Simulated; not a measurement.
# Ba5Cd2Si4O2, a composed functional: a self-consistent calculation at fixed positions

Program: an electronic-structure code (development build), plane waves with its own PAW datasets. The cell is a known structure type with other elements put in, then strained and with its atoms displaced. It was generated, and needn't be a real material.

## Input

Lengths are in Å, energies in eV and positions fractional. Keys for the starting density, mixing and convergence are left out.

```yaml
crystal:
  lattice:
    - [-0.039134, 4.54383, 0.055658]
    - [8.027089, -2.340397, -0.085356]
    - [-0.27991, 2.172826, -8.652318]
  atoms:
    - { symbol: Ba, position: [0.021261, 0.367835, 0.313153] }
    - { symbol: Ba, position: [0.992212, 0.637402, 0.710934] }
    - { symbol: Ba, position: [0.295912, 0.947868, 0.355794] }
    - { symbol: Ba, position: [0.716019, 0.060312, 0.64474] }
    - { symbol: Ba, position: [0.015363, 0.006568, 0.99548] }
    - { symbol: Cd, position: [0.300056, 0.423604, 0.870405] }
    - { symbol: Cd, position: [0.788372, 0.593073, 0.09682] }
    - { symbol: Si, position: [0.389751, 0.756555, 0.974622] }
    - { symbol: Si, position: [0.678034, 0.324886, 0.998144] }
    - { symbol: Si, position: [0.394319, 0.354949, 0.571978] }
    - { symbol: Si, position: [0.608563, 0.624144, 0.441804] }
    - { symbol: O, position: [0.159499, 0.941853, 0.702006] }
    - { symbol: O, position: [0.882018, 0.037538, 0.304021] }
kpoints:
  mp_grid: { grid: [4, 3, 2], shift: [0.0, 0.0, 0.0] }
magnetization:
  spin_polarized: false
scf:
  occupations: { method: fermi_dirac }
  lower_state_search: "off"
hamiltonian:
  pseudopotentials: { kind: paw }
  xc:
    exchange: { pbe: { weight: 1.0, kappa: 0.867, mu: 0.1264 } }
    correlation: pbesol
basis:
  ecutwfc: 420
```

## Result

- Free energy: -49321.5408 eV per cell, -3793.9647 eV per atom (its zero depends on the PAW datasets)
- Energy extrapolated to zero smearing: -49321.4094 eV per cell
- Valence electrons: 118
- k-points at the start of the run: 14
- Spin: not polarised

Electrons near each atom are the smooth valence density's integral over a sphere (radii in Å: Ba 1.40, Cd 1.40, Si 1.40, O 0.95). The spheres may overlap, only waves up to 11 Å⁻¹ are summed, and the values aren't ionic charges.

| Atom | Electrons |
|---|---|
| Ba 1 | 7.45 |
| Ba 2 | 7.51 |
| Ba 3 | 7.48 |
| Ba 4 | 7.47 |
| Ba 5 | 7.48 |
| Cd 6 | 18.93 |
| Cd 7 | 18.97 |
| Si 8 | 3.15 |
| Si 9 | 3.35 |
| Si 10 | 3.23 |
| Si 11 | 3.12 |
| O 12 | 5.62 |
| O 13 | 5.61 |

Long-wave Fourier components of the smooth valence density, as its integral over the cell times exp(-iG·r), in electrons:

| h k l | d, Å | Re | Im |
|---|---|---|---|
| 0 0 1 | 8.680 | 18.0 | 4.58 |
| 0 1 0 | 8.005 | -14.0 | 1.96 |
| 0 1 -1 | 5.953 | -25.5 | 6.54 |
| 0 1 1 | 5.818 | -18.7 | 0.17 |
| 0 0 2 | 4.340 | -2.63 | 3.51 |
| 1 -1 0 | 4.273 | 15.1 | -5.27 |
| 1 0 0 | 4.248 | 13.6 | -0.86 |
| 1 -1 1 | 4.240 | 9.59 | -2.33 |
| 1 0 1 | 4.191 | 21.4 | -3.76 |
| 0 2 0 | 4.002 | 32.1 | 0.48 |
| 0 1 -2 | 3.853 | -21.4 | 3.64 |
| 0 1 2 | 3.779 | 9.21 | 0.37 |
| 0 2 -1 | 3.667 | 16.4 | -3.73 |
| 0 2 1 | 3.603 | -3.76 | -1.01 |

This state isn't known to be the ground state.
